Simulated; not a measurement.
# Ca7Ni2Tl3, LDA with spin-orbit coupling: a self-consistent calculation at fixed positions

Program: an electronic-structure code (development build), plane waves with its own PAW datasets. The cell is a known structure type with other elements put in, at an estimated volume. It was generated, and needn't be a real material.

## Input

Lengths are in Å, energies in eV and positions fractional. Keys for the starting density, mixing and convergence are left out.

```yaml
crystal:
  lattice:
    - [4.991654, 0.0, 0.0]
    - [2.495827, -12.611719, 0.0]
    - [0.0, 0.0, -4.97128]
  atoms:
    - { symbol: Ca, position: [0.0, 0.0, 0.0] }
    - { symbol: Ni, position: [0.1027, 0.7946, 0.0] }
    - { symbol: Ni, position: [0.8973, 0.2054, 0.0] }
    - { symbol: Ca, position: [0.40004, 0.19992, 0.0] }
    - { symbol: Ca, position: [0.59996, 0.80008, 0.0] }
    - { symbol: Ca, position: [0.1982, 0.6036, 0.0] }
    - { symbol: Ca, position: [0.8018, 0.3964, 0.0] }
    - { symbol: Tl, position: [0.29317, 0.41366, 0.5] }
    - { symbol: Tl, position: [0.70683, 0.58634, 0.5] }
    - { symbol: Tl, position: [0.5, 0.0, 0.5] }
    - { symbol: Ca, position: [0.0998, 0.8004, 0.5] }
    - { symbol: Ca, position: [0.9002, 0.1996, 0.5] }
kpoints:
  mp_grid: { grid: [4, 2, 4], shift: [0.5, 0.5, 0.0] }
magnetization:
  noncollinear: true
  spin_orbit: true
scf:
  occupations: { method: fermi_dirac }
hamiltonian:
  pseudopotentials: { kind: paw_fr }
  xc: lda
basis:
  ecutwfc: 420
```

## Result

- Free energy: -57500.2589 eV per cell, -4791.6882 eV per atom (its zero depends on the PAW datasets)
- Energy extrapolated to zero smearing: -57500.1334 eV per cell
- Valence electrons: 145
- k-points at the start of the run: 12
- Spin: spinor wavefunctions, with every site's spin moment under 0.01 μB

Electrons near each atom are the smooth valence density's integral over a sphere (radii in Å: Ca 1.40, Ni 1.38, Tl 1.40). The spheres may overlap, only waves up to 11 Å⁻¹ are summed, and the values aren't ionic charges.

| Atom | Electrons |
|---|---|
| Ca 1 | 8.58 |
| Ni 2 | 17.95 |
| Ni 3 | 17.95 |
| Ca 4 | 8.66 |
| Ca 5 | 8.66 |
| Ca 6 | 8.55 |
| Ca 7 | 8.55 |
| Tl 8 | 11.33 |
| Tl 9 | 11.33 |
| Tl 10 | 11.36 |
| Ca 11 | 8.66 |
| Ca 12 | 8.66 |

Long-wave Fourier components of the smooth valence density, as its integral over the cell times exp(-iG·r), in electrons:

| h k l | d, Å | Re | Im |
|---|---|---|---|
| 0 1 0 | 12.612 | 7.13 | 0.00 |
| 0 2 0 | 6.306 | -21.4 | 0.00 |
| 0 0 1 | 4.971 | 25.1 | 0.00 |
| 1 0 0 | 4.897 | 22.9 | 0.00 |
| 1 1 0 | 4.897 | 22.9 | 0.00 |
| 0 1 1 | 4.625 | 11.4 | 0.00 |
| 0 1 -1 | 4.625 | 11.4 | 0.00 |
| 1 2 0 | 4.292 | -11.6 | 0.00 |
| 1 -1 0 | 4.292 | -11.6 | 0.00 |
| 0 3 0 | 4.204 | -23.6 | 0.00 |
| 0 2 1 | 3.904 | -32.6 | 0.00 |
| 0 2 -1 | 3.904 | -32.6 | 0.00 |
| 1 3 0 | 3.548 | -34.5 | 0.00 |
| 1 -2 0 | 3.548 | -34.5 | 0.00 |

This state isn't known to be the ground state.
